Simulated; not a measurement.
# S4SnSb2Cd, a composed functional: a self-consistent calculation at fixed positions

Program: an electronic-structure code (development build), plane waves with its own PAW datasets. The cell is a crystal's, with a point defect. It was generated, and needn't be a real material.

## Input

Lengths are in Å, energies in eV and positions fractional. Keys for the starting density, mixing and convergence are left out.

```yaml
crystal:
  lattice:
    - [4.581644, 4.726964, 0.191314]
    - [4.658695, -4.802879, -0.33807]
    - [4.701166, -0.300756, -5.055556]
  atoms:
    - { symbol: S, position: [0.972389, 0.971473, 0.536867] }
    - { symbol: Sn, position: [0.270259, 0.746041, 0.023868] }
    - { symbol: Sb, position: [0.780524, 0.194964, 0.994057] }
    - { symbol: Sb, position: [0.537943, 0.502988, 0.454026] }
    - { symbol: S, position: [0.651298, 0.86082, 0.967104] }
    - { symbol: S, position: [0.161459, 0.424497, 0.017581] }
    - { symbol: S, position: [0.293061, 0.044118, 0.57778] }
    - { symbol: Cd, position: [0.990163, 0.716657, 0.402363] }
kpoints:
  mp_grid: { grid: [2, 2, 2], shift: [0, 0, 0] }
magnetization:
  spin_polarized: false
scf:
  occupations: { method: fermi_dirac }
hamiltonian:
  pseudopotentials: { kind: paw }
  xc:
    exchange: pbe
    correlation: pbe
    exx: { coeff: 0.327, omega: 0.326 }
basis:
  ecutwfc: 420
```

## Result

The hybrid ran on the mesh above. Its free energy and density were then corrected to a 3×4×4 mesh, by adding the change that a PBE run showed between the two meshes.

- Free energy: -30874.7800 eV per cell, -3859.3475 eV per atom (its zero depends on the PAW datasets)
- Valence electrons: 88
- k-points at the start of the run: 8
- Spin: not polarised

Electrons near each atom are the smooth valence density's integral over a sphere (radii in Å: S 1.32, Sn 1.40, Sb 1.40, Cd 1.40). The spheres may overlap, only waves up to 11 Å⁻¹ are summed, and the values aren't ionic charges.

| Atom | Electrons |
|---|---|
| S 1 | 5.26 |
| Sn 2 | 12.57 |
| Sb 3 | 12.87 |
| Sb 4 | 12.84 |
| S 5 | 5.41 |
| S 6 | 5.30 |
| S 7 | 5.17 |
| Cd 8 | 18.99 |

Long-wave Fourier components of the smooth valence density, as its integral over the cell times exp(-iG·r), in electrons:

| h k l | d, Å | Re | Im |
|---|---|---|---|
| 0 1 1 | 5.800 | 20.8 | -2.80 |
| 1 0 0 | 5.617 | 9.56 | 0.74 |
| 1 0 1 | 5.351 | -5.21 | -6.55 |
| 0 1 0 | 5.296 | -4.30 | 17.9 |
| 0 0 1 | 4.958 | -1.95 | -10.9 |
| 1 -1 0 | 4.744 | -6.86 | -7.26 |
| 1 1 1 | 4.618 | 14.9 | -7.54 |
| 1 -1 -1 | 3.628 | -20.2 | 29.7 |
| 1 1 2 | 3.433 | 7.16 | 3.54 |
| 0 2 1 | 3.332 | -21.2 | 11.9 |
| 1 1 0 | 3.329 | 19.1 | 12.3 |
| 2 0 1 | 3.287 | -40.1 | -9.70 |
| 1 -1 1 | 3.257 | -33.4 | 28.2 |
| 0 1 2 | 3.084 | -13.7 | -4.71 |

This state isn't known to be the ground state.
